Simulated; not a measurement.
# Ag4Hg2S4, PBE: a self-consistent calculation at fixed positions

Program: an electronic-structure code (development build), plane waves with its own PAW datasets. The cell is strained, with displaced atoms. It was generated, and needn't be a real material.

## Input

Lengths are in Å, energies in eV and positions fractional. Keys for the starting density, mixing and convergence are left out.

```yaml
crystal:
  lattice:
    - [4.08368, 0.000572, 0.00048]
    - [0.001134, 8.088169, -0.006503]
    - [-1.957819, -0.005384, 6.361053]
  atoms:
    - { symbol: Ag, position: [0.617065, 0.154927, 0.422597] }
    - { symbol: Ag, position: [0.376946, 0.661704, 0.103441] }
    - { symbol: Ag, position: [0.344799, 0.86421, 0.588148] }
    - { symbol: Ag, position: [0.638013, 0.352311, 0.87405] }
    - { symbol: Hg, position: [0.974991, 0.996799, 0.999332] }
    - { symbol: Hg, position: [0.002024, 0.473197, 0.550087] }
    - { symbol: S, position: [0.196018, 0.353895, 0.248437] }
    - { symbol: S, position: [0.81202, 0.873313, 0.281408] }
    - { symbol: S, position: [0.827928, 0.646311, 0.73946] }
    - { symbol: S, position: [0.170498, 0.128175, 0.745601] }
kpoints:
  mp_grid: { grid: [5, 3, 3], shift: [0.0, 0.0, 0.0] }
magnetization:
  spin_polarized: false
scf:
  occupations: { method: fermi_dirac, width: 0.0306 }
  lower_state_search: "off"
hamiltonian:
  pseudopotentials: { kind: paw }
  xc: pbe
basis:
  ecutwfc: 420
```

## Result

- Free energy: -61596.9652 eV per cell, -6159.6965 eV per atom (its zero depends on the PAW datasets)
- Energy extrapolated to zero smearing: -61596.9652 eV per cell
- Valence electrons: 140
- k-points at the start of the run: 23
- Spin: not polarised

Electrons near each atom are the smooth valence density's integral over a sphere (radii in Å: Ag 1.40, Hg 1.40, S 1.32). The spheres may overlap, only waves up to 11 Å⁻¹ are summed, and the values aren't ionic charges.

| Atom | Electrons |
|---|---|
| Ag 1 | 18.05 |
| Ag 2 | 17.90 |
| Ag 3 | 18.00 |
| Ag 4 | 17.91 |
| Hg 5 | 18.67 |
| Hg 6 | 18.78 |
| S 7 | 5.25 |
| S 8 | 5.35 |
| S 9 | 5.51 |
| S 10 | 5.37 |

Long-wave Fourier components of the smooth valence density, as its integral over the cell times exp(-iG·r), in electrons:

| h k l | d, Å | Re | Im |
|---|---|---|---|
| 0 1 0 | 8.088 | 2.87 | -3.19 |
| 0 0 1 | 6.361 | -4.58 | 8.39 |
| 0 1 -1 | 5.004 | -4.10 | 10.8 |
| 0 1 1 | 4.996 | 5.79 | 0.15 |
| 0 2 0 | 4.044 | 8.77 | 7.46 |
| 1 0 0 | 3.903 | -3.58 | 0.70 |
| 1 0 -1 | 3.873 | 5.00 | -2.88 |
| 1 -1 0 | 3.515 | -24.1 | -0.44 |
| 1 1 0 | 3.515 | 24.3 | -1.52 |
| 1 1 -1 | 3.494 | 23.9 | 2.56 |
| 1 -1 -1 | 3.492 | 20.9 | 10.9 |
| 0 2 -1 | 3.415 | 18.8 | -11.2 |
| 0 2 1 | 3.410 | -19.0 | 1.48 |
| 0 0 2 | 3.181 | 28.9 | -7.49 |

This state isn't known to be the ground state.
